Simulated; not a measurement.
# Te4K4Mn2, r2SCAN: a self-consistent calculation at fixed positions

Program: an electronic-structure code (development build), plane waves with its own PAW datasets. The cell is strained, with displaced atoms. It was generated, and needn't be a real material.

## Input

Lengths are in Å, energies in eV and positions fractional. Keys for the starting density, mixing and convergence are left out.

```yaml
crystal:
  lattice:
    - [-0.056324, 0.02464, 6.967244]
    - [7.61545, 0.104869, -0.061282]
    - [3.934789, 7.141596, -3.488979]
  atoms:
    - { symbol: Te, position: [0.921041, 0.308694, 0.81459] }
    - { symbol: Te, position: [0.08363, 0.742612, 0.184265] }
    - { symbol: Te, position: [0.607738, 0.047175, 0.201085] }
    - { symbol: Te, position: [0.338876, 0.864077, 0.809372] }
    - { symbol: K, position: [0.096332, 0.186719, 0.28846] }
    - { symbol: K, position: [0.861587, 0.797619, 0.717283] }
    - { symbol: K, position: [0.383193, 0.4785, 0.749355] }
    - { symbol: K, position: [0.613692, 0.48649, 0.291165] }
    - { symbol: Mn, position: [0.247483, 0.047944, 0.980759] }
    - { symbol: Mn, position: [0.693479, 0.022297, 0.915533] }
kpoints:
  mp_grid: { grid: [3, 3, 3], shift: [0.0, 0.0, 0.0] }
magnetization:
  spin_polarized: false
scf:
  occupations: { method: fermi_dirac, width: 0.0196 }
  lower_state_search: "off"
hamiltonian:
  pseudopotentials: { kind: paw }
  xc: r2scan
basis:
  ecutwfc: 500
```

## Result

- Free energy: -41959.6751 eV per cell, -4195.9675 eV per atom (its zero depends on the PAW datasets)
- Energy extrapolated to zero smearing: -41959.6750 eV per cell
- Valence electrons: 130
- k-points at the start of the run: 14
- Spin: not polarised

Electrons near each atom are the smooth valence density's integral over a sphere (radii in Å: Te 1.40, K 1.40, Mn 1.40). The spheres may overlap, only waves up to 11 Å⁻¹ are summed, and the values aren't ionic charges.

| Atom | Electrons |
|---|---|
| Te 1 | 14.23 |
| Te 2 | 14.11 |
| Te 3 | 14.18 |
| Te 4 | 14.19 |
| K 5 | 7.81 |
| K 6 | 7.84 |
| K 7 | 7.83 |
| K 8 | 7.80 |
| Mn 9 | 14.40 |
| Mn 10 | 14.07 |

Long-wave Fourier components of the smooth valence density, as the integral over the cell of the density times exp(-iG·r), in electrons:

| h k l | d, Å | Re | Im |
|---|---|---|---|
| 0 0 1 | 7.099 | 41.6 | 8.73 |
| 0 1 1 | 6.788 | 30.1 | -3.11 |
| 0 1 0 | 6.633 | 33.9 | 0.19 |
| 1 0 0 | 6.273 | 1.43 | -3.03 |
| 1 0 -1 | 6.236 | -3.25 | -5.72 |
| 1 -1 -1 | 5.181 | -2.46 | 2.34 |
| 1 1 0 | 5.098 | 2.68 | -2.53 |
| 1 -1 -2 | 4.212 | 26.3 | -1.85 |
| 1 1 1 | 4.189 | 12.5 | -0.21 |
| 1 -1 0 | 4.159 | -19.6 | -0.75 |
| 1 1 -1 | 4.095 | -20.1 | -2.80 |
| 0 1 2 | 4.070 | 29.3 | -0.84 |
| 0 1 -1 | 3.970 | 26.7 | -2.00 |
| 1 0 1 | 3.929 | 0.32 | -4.91 |

This state isn't known to be the ground state. Spin polarisation was switched off, and a magnetic state may lie much lower.
